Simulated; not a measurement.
# Ru2O4, PBE with spin-orbit coupling: a self-consistent calculation at fixed positions

Program: an electronic-structure code (development build), plane waves with its own PAW datasets. The cell is strained, with displaced atoms. It was generated, and needn't be a real material.

## Input

Lengths are in Å, energies in eV and positions fractional. Keys for the starting density, mixing and convergence are left out.

```yaml
crystal:
  lattice:
    - [4.58448, 0.036554, -0.07139]
    - [0.036554, 4.386822, 0.017681]
    - [-0.049292, 0.012208, 3.338101]
  atoms:
    - { symbol: Ru, position: [0.018935, 0.974811, 0.994293], spin: 2, spin_axis: [-0.01476, 0.00366, 0.99988] }
    - { symbol: Ru, position: [0.437948, 0.464211, 0.534199], spin: 2, spin_axis: [-0.01476, 0.00366, 0.99988] }
    - { symbol: O, position: [0.32862, 0.291204, 0.029392] }
    - { symbol: O, position: [0.18476, 0.813376, 0.419331] }
    - { symbol: O, position: [0.705373, 0.71317, 0.032354] }
    - { symbol: O, position: [0.815137, 0.191543, 0.484141] }
kpoints:
  mp_grid: { grid: [4, 4, 5], shift: [0.5, 0.5, 0.5] }
magnetization:
  noncollinear: true
  spin_orbit: true
scf:
  occupations: { method: fermi_dirac, width: 0.0238 }
hamiltonian:
  pseudopotentials: { kind: paw_fr }
  xc: pbe
basis:
  ecutwfc: 420
```

## Result

- Free energy: -14023.5914 eV per cell, -2337.2652 eV per atom (its zero depends on the PAW datasets)
- Energy extrapolated to zero smearing: -14023.5879 eV per cell
- Valence electrons: 56
- k-points at the start of the run: 80
- Spin: spinor wavefunctions, with every site's spin moment under 0.01 μB

Electrons near each atom are the smooth valence density's integral over a sphere (radii in Å: Ru 1.40, O 0.95). The spheres may overlap, only waves up to 11 Å⁻¹ are summed, and the values aren't ionic charges.

| Atom | Electrons |
|---|---|
| Ru 1 | 15.97 |
| Ru 2 | 15.46 |
| O 3 | 5.77 |
| O 4 | 5.83 |
| O 5 | 5.60 |
| O 6 | 5.58 |

Long-wave Fourier components of the smooth valence density, as the integral over the cell of the density times exp(-iG·r), in electrons:

| h k l | d, Å | Re | Im |
|---|---|---|---|
| 1 0 0 | 4.582 | 1.09 | -5.64 |
| 0 1 0 | 4.386 | 1.50 | -0.83 |
| 0 0 1 | 3.337 | 0.58 | -1.98 |
| 1 1 0 | 3.195 | 19.8 | 6.83 |
| 1 -1 0 | 3.143 | 21.7 | -1.95 |
| 1 0 -1 | 2.737 | 11.0 | 3.86 |
| 0 1 1 | 2.666 | 13.6 | 1.71 |
| 1 0 1 | 2.659 | 9.48 | 0.25 |
| 0 1 -1 | 2.646 | 9.78 | 5.69 |
| 1 1 -1 | 2.326 | -10.0 | -3.49 |
| 1 -1 -1 | 2.319 | 12.8 | -5.94 |
| 2 0 0 | 2.291 | 2.19 | 4.37 |
| 1 1 1 | 2.290 | -11.4 | -2.39 |
| 1 -1 1 | 2.258 | 9.84 | -2.07 |

This state isn't known to be the ground state.
